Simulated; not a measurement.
# Ba4Ag4Bi4, r2SCAN: a self-consistent calculation at fixed positions

Program: an electronic-structure code (development build), plane waves with its own PAW datasets. The cell is disordered. It was generated, and needn't be a real material.

## Input

Lengths are in Å, energies in eV and positions fractional. Keys for the starting density, mixing and convergence are left out.

```yaml
crystal:
  lattice:
    - [6.343525, 1.496498, 1.670527]
    - [1.009213, 7.962971, 1.051091]
    - [-0.286884, -0.018273, 7.995843]
  atoms:
    - { symbol: Ba, position: [0.199785, 0.171385, 0.539378] }
    - { symbol: Ba, position: [0.810215, 0.494715, 0.863877] }
    - { symbol: Ba, position: [0.80284, 0.001884, 0.94094] }
    - { symbol: Ba, position: [0.19379, 0.641493, 0.472661] }
    - { symbol: Ag, position: [0.496102, 0.346214, 0.180096] }
    - { symbol: Ag, position: [0.534829, 0.847061, 0.283721] }
    - { symbol: Ag, position: [0.156677, 0.22733, 0.126513] }
    - { symbol: Ag, position: [0.179904, 0.607354, 0.996548] }
    - { symbol: Bi, position: [0.455483, 0.340436, 0.750262] }
    - { symbol: Bi, position: [0.333388, 0.920699, 0.910742] }
    - { symbol: Bi, position: [0.671376, 0.865855, 0.602544] }
    - { symbol: Bi, position: [0.724443, 0.406918, 0.424908] }
kpoints:
  mp_grid: { grid: [3, 3, 3], shift: [0.0, 0.5, 0.5] }
magnetization:
  spin_polarized: false
scf:
  occupations: { method: fermi_dirac, width: 0.0167 }
  lower_state_search: "off"
hamiltonian:
  pseudopotentials: { kind: paw }
  xc: r2scan
basis:
  ecutwfc: 500
```

## Result

- Free energy: -103920.0928 eV per cell, -8660.0077 eV per atom (its zero depends on the PAW datasets)
- Energy extrapolated to zero smearing: -103920.0886 eV per cell
- Valence electrons: 176
- k-points at the start of the run: 14
- Spin: not polarised

Electrons near each atom are the smooth valence density's integral over a sphere (radii in Å: Ba 1.40, Ag 1.40, Bi 1.40). The spheres may overlap, only waves up to 11 Å⁻¹ are summed, and the values aren't ionic charges.

| Atom | Electrons |
|---|---|
| Ba 1 | 7.44 |
| Ba 2 | 7.40 |
| Ba 3 | 7.42 |
| Ba 4 | 7.40 |
| Ag 5 | 18.05 |
| Ag 6 | 17.97 |
| Ag 7 | 17.97 |
| Ag 8 | 18.03 |
| Bi 9 | 13.03 |
| Bi 10 | 12.95 |
| Bi 11 | 13.00 |
| Bi 12 | 12.91 |

Long-wave Fourier components of the smooth valence density, as the integral over the cell of the density times exp(-iG·r), in electrons:

| h k l | d, Å | Re | Im |
|---|---|---|---|
| 0 0 1 | 7.807 | 19.7 | -13.4 |
| 0 1 0 | 7.516 | -10.2 | -10.0 |
| 1 0 0 | 6.149 | -33.8 | -17.3 |
| 1 1 0 | 5.886 | -13.7 | 2.19 |
| 0 1 1 | 5.551 | -12.7 | -1.08 |
| 1 0 1 | 5.327 | 5.42 | -21.3 |
| 0 1 -1 | 5.287 | 6.94 | -10.4 |
| 1 1 1 | 5.270 | -7.69 | 15.5 |
| 1 0 -1 | 4.452 | 14.3 | -39.9 |
| 1 1 -1 | 4.282 | 16.8 | 9.19 |
| 1 -1 0 | 4.102 | 1.19 | 3.76 |
| 0 0 2 | 3.903 | 6.57 | -4.25 |
| 1 2 0 | 3.872 | -28.7 | -37.6 |
| 1 -1 1 | 3.783 | 3.46 | -4.32 |

This state isn't known to be the ground state.
